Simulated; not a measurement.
# Ba2YCu3O7, LDA: a self-consistent calculation at fixed positions

Program: an electronic-structure code (development build), plane waves with its own PAW datasets. The cell is a slab in vacuum. It was generated, and needn't be a real material.

## Input

Lengths are in Å, energies in eV and positions fractional. Keys for the starting density, mixing and convergence are left out.

```yaml
crystal:
  lattice:
    - [11.573783, 0.0, 0.0]
    - [0.190145, -3.770082, 0.0]
    - [0.0, 0.0, 20.11680838]
  atoms:
    - { symbol: Ba, position: [0.182024, 0.516569, 0.44920986] }
    - { symbol: Ba, position: [0.823989, 0.493371, 0.44949645] }
    - { symbol: "Y", position: [0.500939, 0.513711, 0.45040321] }
    - { symbol: Cu, position: [0.008728, 0.042943, 0.55079014] }
    - { symbol: Cu, position: [0.356368, 0.013919, 0.54860208] }
    - { symbol: Cu, position: [0.638598, 0.028463, 0.54789016] }
    - { symbol: O, position: [0.166303, 0.031304, 0.54766044] }
    - { symbol: O, position: [0.828185, 0.033686, 0.54771427] }
    - { symbol: O, position: [0.382894, 0.978664, 0.45159429] }
    - { symbol: O, position: [0.627696, 0.992564, 0.45531914] }
    - { symbol: O, position: [0.383992, 0.520688, 0.54940346] }
    - { symbol: O, position: [0.62437, 0.511252, 0.54893643] }
    - { symbol: O, position: [0.015971, 0.48595, 0.54956267] }
kpoints:
  mp_grid: { grid: [2, 5, 1], shift: [0.0, 0.0, 0.0] }
magnetization:
  spin_polarized: false
scf:
  occupations: { method: fermi_dirac }
hamiltonian:
  pseudopotentials: { kind: paw }
  xc: lda
basis:
  ecutwfc: 420
```

## Result

- Free energy: -38854.9392 eV per cell, -2988.8415 eV per atom (its zero depends on the PAW datasets)
- Energy extrapolated to zero smearing: -38854.7856 eV per cell
- Valence electrons: 130
- k-points at the start of the run: 6
- Spin: not polarised

Electrons near each atom are the smooth valence density's integral over a sphere (radii in Å: Ba 1.40, Y 1.40, Cu 1.40, O 0.95). The spheres may overlap, only waves up to 11 Å⁻¹ are summed, and the values aren't ionic charges.

| Atom | Electrons |
|---|---|
| Ba 1 | 7.34 |
| Ba 2 | 7.35 |
| Y 3 | 8.96 |
| Cu 4 | 19.53 |
| Cu 5 | 18.87 |
| Cu 6 | 19.10 |
| O 7 | 5.51 |
| O 8 | 5.43 |
| O 9 | 5.61 |
| O 10 | 5.60 |
| O 11 | 5.55 |
| O 12 | 5.56 |
| O 13 | 5.59 |

Long-wave Fourier components of the smooth valence density, as its integral over the cell times exp(-iG·r), in electrons:

| h k l | d, Å | Re | Im |
|---|---|---|---|
| 0 0 1 | 20.117 | -123 | 13.7 |
| 1 0 0 | 11.559 | -12.8 | -1.44 |
| 0 0 2 | 10.058 | 102 | -26.4 |
| 1 0 1 | 10.022 | 12.8 | 4.24 |
| 1 0 -1 | 10.022 | 11.8 | -1.64 |
| 1 0 2 | 7.588 | -11.8 | -6.44 |
| 1 0 -2 | 7.588 | -9.82 | 4.61 |
| 0 0 3 | 6.706 | -71.5 | 36.7 |
| 1 0 3 | 5.800 | 9.75 | 7.75 |
| 1 0 -3 | 5.800 | 7.06 | -7.03 |
| 2 0 0 | 5.779 | 10.4 | -3.20 |
| 2 0 1 | 5.555 | -8.66 | 6.55 |
| 2 0 -1 | 5.555 | -11.0 | -0.36 |
| 0 0 4 | 5.029 | 37.1 | -43.4 |

This state isn't known to be the ground state.
